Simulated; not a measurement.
# C2NSH7, B3LYP: a self-consistent calculation at fixed positions

Program: an electronic-structure code (development build), plane waves with its own PAW datasets. The system is an isolated atom, molecule or cluster in a periodic box.

## Input

Lengths are in Å, energies in eV and positions fractional. Keys for the starting density, mixing and convergence are left out.

```yaml
crystal:
  lattice:
    - [12.782232, 0.0, 0.0]
    - [0.0, 14.398016, 0.0]
    - [0.0, 0.0, 13.141248]
  atoms:
    - { symbol: C, position: [0.466511165, 0.581593084, 0.528994071] }
    - { symbol: "N", position: [0.474725536, 0.517988768, 0.432516697] }
    - { symbol: C, position: [0.551876539, 0.445517271, 0.469873084] }
    - { symbol: S, position: [0.486275021, 0.365490467, 0.544184831] }
    - { symbol: H, position: [0.422482971, 0.544404438, 0.593255173] }
    - { symbol: H, position: [0.538698313, 0.605829454, 0.551342971] }
    - { symbol: H, position: [0.419835969, 0.64615469, 0.508226465] }
    - { symbol: H, position: [0.398574384, 0.497033622, 0.428556282] }
    - { symbol: H, position: [0.601425616, 0.473190879, 0.505961396] }
    - { symbol: H, position: [0.568980078, 0.414578959, 0.387685421] }
    - { symbol: H, position: [0.562002021, 0.35384531, 0.612314579] }
kpoints:
  mp_grid: { grid: [1, 1, 1], shift: [0, 0, 0] }
magnetization:
  spin_polarized: false
scf:
  occupations: { method: fixed }
hamiltonian:
  pseudopotentials: { kind: paw }
  xc: b3lyp
basis:
  ecutwfc: 420
```

## Result

- Free energy: -1908.1357 eV per cell, -173.4669 eV per atom (its zero depends on the PAW datasets)
- Valence electrons: 26
- k-points at the start of the run: 1
- Spin: not polarised

Electrons near each atom are the smooth valence density's integral over a sphere (radii in Å: C 1.06, N 1.02, S 1.32, H 0.66). The spheres may overlap, only waves up to 11 Å⁻¹ are summed, and the values aren't ionic charges.

| Atom | Electrons |
|---|---|
| C 1 | 4.51 |
| N 2 | 5.31 |
| C 3 | 4.75 |
| S 4 | 5.81 |
| H 5 | 0.82 |
| H 6 | 0.97 |
| H 7 | 0.83 |
| H 8 | 0.97 |
| H 9 | 1.20 |
| H 10 | 0.78 |
| H 11 | 0.79 |

Long-wave Fourier components of the smooth valence density, as its integral over the cell times exp(-iG·r), in electrons:

| h k l | d, Å | Re | Im |
|---|---|---|---|
| 0 1 0 | 14.398 | -21.4 | -2.97 |
| 0 0 1 | 13.141 | -23.6 | -0.04 |
| 1 0 0 | 12.782 | -24.1 | -0.80 |
| 0 1 1 | 9.706 | 20.1 | 3.37 |
| 0 1 -1 | 9.706 | 18.9 | 1.69 |
| 1 1 0 | 9.559 | 21.2 | 3.39 |
| 1 -1 0 | 9.559 | 18.4 | -2.15 |
| 1 0 1 | 9.163 | 22.1 | 0.77 |
| 1 0 -1 | 9.163 | 21.7 | 0.71 |
| 1 1 1 | 7.730 | -20.1 | -3.75 |
| 1 1 -1 | 7.730 | -18.5 | -2.06 |
| 1 -1 1 | 7.730 | -16.3 | 1.10 |
| 1 -1 -1 | 7.730 | -17.2 | 2.56 |
| 0 2 0 | 7.199 | 11.3 | 2.91 |

This state isn't known to be the ground state.
